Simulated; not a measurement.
# Pd6Tb2, PBE: a self-consistent calculation at fixed positions

Program: an electronic-structure code (development build), plane waves with its own PAW datasets. The cell is strained, with displaced atoms. It was generated, and needn't be a real material.

## Input

Lengths are in Å, energies in eV and positions fractional. Keys for the starting density, mixing and convergence are left out.

```yaml
crystal:
  lattice:
    - [8.158931, 0.023411, 0.125479]
    - [0.011706, 4.041592, -0.027526]
    - [0.06274, -0.027526, 4.036767]
  atoms:
    - { symbol: Pd, position: [0.002822, 0.487756, 0.483858], spin: 1.0 }
    - { symbol: Pd, position: [0.510976, 0.513276, 0.528113], spin: 1.0 }
    - { symbol: Pd, position: [0.245327, 0.003757, 0.556649], spin: 1.0 }
    - { symbol: Pd, position: [0.75976, 0.010084, 0.487137], spin: 1.0 }
    - { symbol: Pd, position: [0.246225, 0.505854, 0.011735], spin: 1.0 }
    - { symbol: Pd, position: [0.731331, 0.47043, 0.992428], spin: 1.0 }
    - { symbol: Tb, position: [0.00421, 0.041395, 0.993177], spin: 6.0 }
    - { symbol: Tb, position: [0.490796, 0.94665, 0.028996], spin: 6.0 }
kpoints:
  mp_grid: { grid: [3, 5, 5], shift: [0.5, 0.0, 0.0] }
magnetization:
  spin_polarized: true
scf:
  occupations: { method: methfessel_paxton, width: 0.0237 }
hamiltonian:
  pseudopotentials: { kind: paw }
  xc: pbe
basis:
  ecutwfc: 420
```

## Result

- Free energy: -61730.1436 eV per cell, -7716.2680 eV per atom (its zero depends on the PAW datasets)
- Energy extrapolated to zero smearing: -61730.1436 eV per cell
- Valence electrons: 146
- k-points at the start of the run: 38
- Spin: collinear
- Total spin moment of the cell: about 12.6 μB

Electrons near each atom are the smooth valence density's integral over a sphere (radii in Å: Pd 1.40, Tb 1.40). The spheres may overlap, only waves up to 11 Å⁻¹ are summed, and the values aren't ionic charges. The spin moments are the program's own, from other spheres that don't overlap.

| Atom | Electrons | Spin moment, μB |
|---|---|---|
| Pd 1 | 17.44 | 0.06 |
| Pd 2 | 17.46 | 0.06 |
| Pd 3 | 17.46 | 0.06 |
| Pd 4 | 17.40 | 0.06 |
| Pd 5 | 17.46 | 0.06 |
| Pd 6 | 17.43 | 0.06 |
| Tb 7 | 17.04 | 5.98 |
| Tb 8 | 17.01 | 5.99 |

Long-wave Fourier components of the smooth valence density, as its integral over the cell times exp(-iG·r), in electrons:

| h k l | d, Å | Re | Im |
|---|---|---|---|
| 1 0 0 | 8.156 | 0.02 | -0.73 |
| 2 0 0 | 4.078 | 0.10 | -4.61 |
| 0 1 0 | 4.041 | -1.13 | -2.20 |
| 0 0 1 | 4.035 | 0.73 | 2.51 |
| 1 0 1 | 3.662 | 1.45 | -3.39 |
| 1 1 0 | 3.630 | 6.22 | -11.1 |
| 1 -1 0 | 3.612 | -0.82 | 8.15 |
| 1 0 -1 | 3.573 | -6.13 | -1.80 |
| 2 0 1 | 2.914 | 0.22 | -4.80 |
| 2 1 0 | 2.879 | -2.43 | 9.83 |
| 0 1 -1 | 2.875 | -1.45 | -1.10 |
| 2 -1 0 | 2.862 | -0.68 | 2.97 |
| 0 1 1 | 2.836 | -0.06 | 1.02 |
| 2 0 -1 | 2.825 | -1.60 | 2.06 |

This state isn't known to be the ground state. An open f shell has many self-consistent states, and a run often ends in a higher one.
